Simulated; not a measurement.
# O4Ni2, r2SCAN: a self-consistent calculation at fixed positions

Program: an electronic-structure code (development build), plane waves with its own PAW datasets. The cell is a known structure type with other elements put in, at an estimated volume. It was generated, and needn't be a real material.

## Input

Lengths are in Å, energies in eV and positions fractional. Keys for the starting density, mixing and convergence are left out.

```yaml
crystal:
  lattice:
    - [4.33552, 0.0, 0.0]
    - [0.0, 4.33552, 0.0]
    - [0.0, 0.0, 2.875241]
  atoms:
    - { symbol: O, position: [0.30369, 0.30369, 0.0] }
    - { symbol: O, position: [0.19631, 0.80369, 0.5] }
    - { symbol: O, position: [0.69631, 0.69631, 0.0] }
    - { symbol: O, position: [0.80369, 0.19631, 0.5] }
    - { symbol: Ni, position: [0.0, 0.0, 0.0] }
    - { symbol: Ni, position: [0.5, 0.5, 0.5] }
kpoints:
  mp_grid: { grid: [4, 4, 6], shift: [0.0, 0.0, 0.5] }
magnetization:
  spin_polarized: false
scf:
  occupations: { method: methfessel_paxton, width: 0.0166 }
  lower_state_search: "off"
hamiltonian:
  pseudopotentials: { kind: paw }
  xc: r2scan
basis:
  ecutwfc: 500
```

## Result

- Free energy: -13958.9746 eV per cell, -2326.4958 eV per atom (its zero depends on the PAW datasets)
- Energy extrapolated to zero smearing: -13958.9743 eV per cell
- Valence electrons: 60
- k-points at the start of the run: 18
- Spin: not polarised

Electrons near each atom are the smooth valence density's integral over a sphere (radii in Å: O 0.95, Ni 1.38). The spheres may overlap, only waves up to 11 Å⁻¹ are summed, and the values aren't ionic charges.

| Atom | Electrons |
|---|---|
| O 1 | 5.65 |
| O 2 | 5.65 |
| O 3 | 5.65 |
| O 4 | 5.65 |
| Ni 5 | 18.94 |
| Ni 6 | 18.94 |

Long-wave Fourier components of the smooth valence density, as the integral over the cell of the density times exp(-iG·r), in electrons:

| h k l | d, Å | Re | Im |
|---|---|---|---|
| 1 1 0 | 3.066 | 28.7 | 0.00 |
| 1 -1 0 | 3.066 | 28.7 | 0.00 |
| 0 1 1 | 2.396 | 18.8 | 0.00 |
| 0 1 -1 | 2.396 | 18.8 | 0.00 |
| 1 0 1 | 2.396 | 18.8 | 0.00 |
| 1 0 -1 | 2.396 | 18.8 | 0.00 |
| 0 2 0 | 2.168 | 11.9 | 0.00 |
| 2 0 0 | 2.168 | 11.9 | 0.00 |
| 1 1 1 | 2.097 | -11.3 | 0.00 |
| 1 1 -1 | 2.097 | -11.3 | 0.00 |
| 1 -1 1 | 2.097 | 11.3 | 0.00 |
| 1 -1 -1 | 2.097 | 11.3 | 0.00 |
| 1 2 0 | 1.939 | 6.79 | 0.00 |
| 1 -2 0 | 1.939 | -6.79 | 0.00 |

This state isn't known to be the ground state. Spin polarisation was switched off, and a magnetic state may lie much lower.
